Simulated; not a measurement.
# Gd2V2Pt8, PBE: a self-consistent calculation at fixed positions

Program: an electronic-structure code (development build), plane waves with its own PAW datasets. The cell is disordered. It was generated, and needn't be a real material.

## Input

Lengths are in Å, energies in eV and positions fractional. Keys for the starting density, mixing and convergence are left out.

```yaml
crystal:
  lattice:
    - [6.116638, 0.074859, -0.016551]
    - [0.043055, 6.293232, 1.813154]
    - [-1.332423, -0.818964, 6.156649]
  atoms:
    - { symbol: Gd, position: [0.02933, 0.073702, 0.234498] }
    - { symbol: Gd, position: [0.000367, 0.125112, 0.721476] }
    - { symbol: V, position: [0.753575, 0.702188, 0.208207] }
    - { symbol: V, position: [0.605616, 0.018161, 0.395968] }
    - { symbol: Pt, position: [0.703483, 0.501046, 0.59264] }
    - { symbol: Pt, position: [0.060384, 0.473316, 0.973386] }
    - { symbol: Pt, position: [0.327019, 0.433234, 0.704544] }
    - { symbol: Pt, position: [0.370683, 0.359912, 0.331071] }
    - { symbol: Pt, position: [0.307957, 0.762951, 0.865266] }
    - { symbol: Pt, position: [0.664343, 0.373563, 0.024188] }
    - { symbol: Pt, position: [0.603709, 0.026387, 0.892143] }
    - { symbol: Pt, position: [0.336009, 0.733707, 0.277703] }
kpoints:
  mp_grid: { grid: [3, 3, 3], shift: [0.0, 0.5, 0.5] }
magnetization:
  spin_polarized: false
scf:
  occupations: { method: fermi_dirac }
  lower_state_search: "off"
hamiltonian:
  pseudopotentials: { kind: paw }
  xc: pbe
basis:
  ecutwfc: 420
```

## Result

- Free energy: -124657.7354 eV per cell, -10388.1446 eV per atom (its zero depends on the PAW datasets)
- Energy extrapolated to zero smearing: -124656.7994 eV per cell
- Valence electrons: 206
- k-points at the start of the run: 14
- Spin: not polarised

Electrons near each atom are the smooth valence density's integral over a sphere (radii in Å: Gd 1.40, V 1.40, Pt 1.40). The spheres may overlap, only waves up to 11 Å⁻¹ are summed, and the values aren't ionic charges.

| Atom | Electrons |
|---|---|
| Gd 1 | 16.03 |
| Gd 2 | 15.97 |
| V 3 | 11.92 |
| V 4 | 11.91 |
| Pt 5 | 16.94 |
| Pt 6 | 17.09 |
| Pt 7 | 17.16 |
| Pt 8 | 17.21 |
| Pt 9 | 17.10 |
| Pt 10 | 17.10 |
| Pt 11 | 16.99 |
| Pt 12 | 17.10 |

Long-wave Fourier components of the smooth valence density, as its integral over the cell times exp(-iG·r), in electrons:

| h k l | d, Å | Re | Im |
|---|---|---|---|
| 0 1 0 | 6.474 | -19.3 | -11.9 |
| 0 0 1 | 6.135 | 18.5 | -1.68 |
| 1 0 0 | 5.968 | -20.6 | -5.59 |
| 1 0 -1 | 4.839 | 8.37 | -3.00 |
| 0 1 1 | 4.830 | 10.9 | -4.01 |
| 1 1 0 | 4.501 | 22.2 | -1.06 |
| 1 -1 0 | 4.283 | -0.07 | 22.1 |
| 0 1 -1 | 4.152 | -12.5 | 11.9 |
| 1 -1 -1 | 4.030 | -25.8 | 17.4 |
| 1 0 1 | 3.875 | 11.9 | 5.51 |
| 1 1 -1 | 3.739 | -1.61 | -3.99 |
| 1 1 1 | 3.529 | -0.94 | 3.00 |
| 0 2 0 | 3.237 | 23.8 | 4.20 |
| 1 -1 1 | 3.153 | -36.6 | -10.1 |

This state isn't known to be the ground state.
